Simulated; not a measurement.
# F12Ti2Ag2, a composed functional: a self-consistent calculation at fixed positions

Program: an electronic-structure code (development build), plane waves with its own PAW datasets. The cell is a slab in vacuum. It was generated, and needn't be a real material.

## Input

Lengths are in Å, energies in eV and positions fractional. Keys for the starting density, mixing and convergence are left out.

```yaml
crystal:
  lattice:
    - [5.020562, 0.0, 0.0]
    - [-0.507157, -5.734453, 0.0]
    - [0.0, 0.0, 23.44254649]
  atoms:
    - { symbol: F, position: [0.490266, 0.640067, 0.3625886] }
    - { symbol: F, position: [0.025718, 0.238968, 0.52787908] }
    - { symbol: F, position: [0.286644, 0.155361, 0.37485515] }
    - { symbol: F, position: [0.740037, 0.717011, 0.54265503] }
    - { symbol: Ti, position: [0.138972, 0.182666, 0.44791918] }
    - { symbol: Ti, position: [0.656118, 0.772556, 0.6244821] }
    - { symbol: F, position: [0.986228, 0.469832, 0.4335879] }
    - { symbol: F, position: [0.514218, 0.014998, 0.59836433] }
    - { symbol: F, position: [0.323184, 0.851464, 0.47693436] }
    - { symbol: F, position: [0.844607, 0.517524, 0.63741141] }
    - { symbol: F, position: [0.440371, 0.338102, 0.47654775] }
    - { symbol: F, position: [0.966822, 0.925318, 0.63276294] }
    - { symbol: F, position: [0.83252, 0.987583, 0.43542746] }
    - { symbol: F, position: [0.377168, 0.597699, 0.59145926] }
    - { symbol: Ag, position: [0.638616, 0.665576, 0.45966743] }
    - { symbol: Ag, position: [0.174597, 0.25803, 0.62049781] }
kpoints:
  mp_grid: { grid: [4, 3, 1], shift: [0.0, 0.5, 0.0] }
magnetization:
  spin_polarized: false
scf:
  occupations: { method: fermi_dirac }
  lower_state_search: "off"
hamiltonian:
  pseudopotentials: { kind: paw }
  xc: { exchange: { rpbe: 0.82, rpw86: 0.18 }, correlation: lyp }
efield:
  axis: 3
  dipole_correction: true
basis:
  ecutwfc: 420
```

## Result

- Free energy: -29970.5865 eV per cell, -1873.1617 eV per atom (its zero depends on the PAW datasets)
- Energy extrapolated to zero smearing: -29970.4137 eV per cell
- Valence electrons: 146
- k-points at the start of the run: 7
- Spin: not polarised

Electrons near each atom are the smooth valence density's integral over a sphere (radii in Å: F 0.96, Ti 1.40, Ag 1.40). The spheres may overlap, only waves up to 11 Å⁻¹ are summed, and the values aren't ionic charges.

| Atom | Electrons |
|---|---|
| F 1 | 6.40 |
| F 2 | 6.69 |
| F 3 | 6.61 |
| F 4 | 6.71 |
| Ti 5 | 11.89 |
| Ti 6 | 12.81 |
| F 7 | 6.67 |
| F 8 | 6.75 |
| F 9 | 6.64 |
| F 10 | 6.72 |
| F 11 | 6.75 |
| F 12 | 6.79 |
| F 13 | 6.72 |
| F 14 | 6.72 |
| Ag 15 | 17.97 |
| Ag 16 | 17.89 |

Long-wave Fourier components of the smooth valence density, as the integral over the cell of the density times exp(-iG·r), in electrons:

| h k l | d, Å | Re | Im |
|---|---|---|---|
| 0 0 1 | 23.442 | -122 | 16.1 |
| 0 0 2 | 11.721 | 63.5 | -18.5 |
| 0 0 3 | 7.814 | -2.38 | 2.74 |
| 0 0 4 | 5.861 | -32.2 | 23.8 |
| 0 1 0 | 5.734 | -4.20 | 3.54 |
| 0 1 1 | 5.570 | 3.77 | -1.80 |
| 0 1 -1 | 5.570 | 3.81 | -4.97 |
| 0 1 2 | 5.151 | -2.79 | 0.78 |
| 0 1 -2 | 5.151 | -3.35 | 5.69 |
| 1 0 0 | 5.001 | -4.18 | -2.08 |
| 1 0 1 | 4.891 | 1.37 | 8.42 |
| 1 0 -1 | 4.891 | 7.14 | -6.90 |
| 0 0 5 | 4.689 | 31.1 | -47.1 |
| 0 1 3 | 4.623 | 2.40 | -1.28 |

This state isn't known to be the ground state.
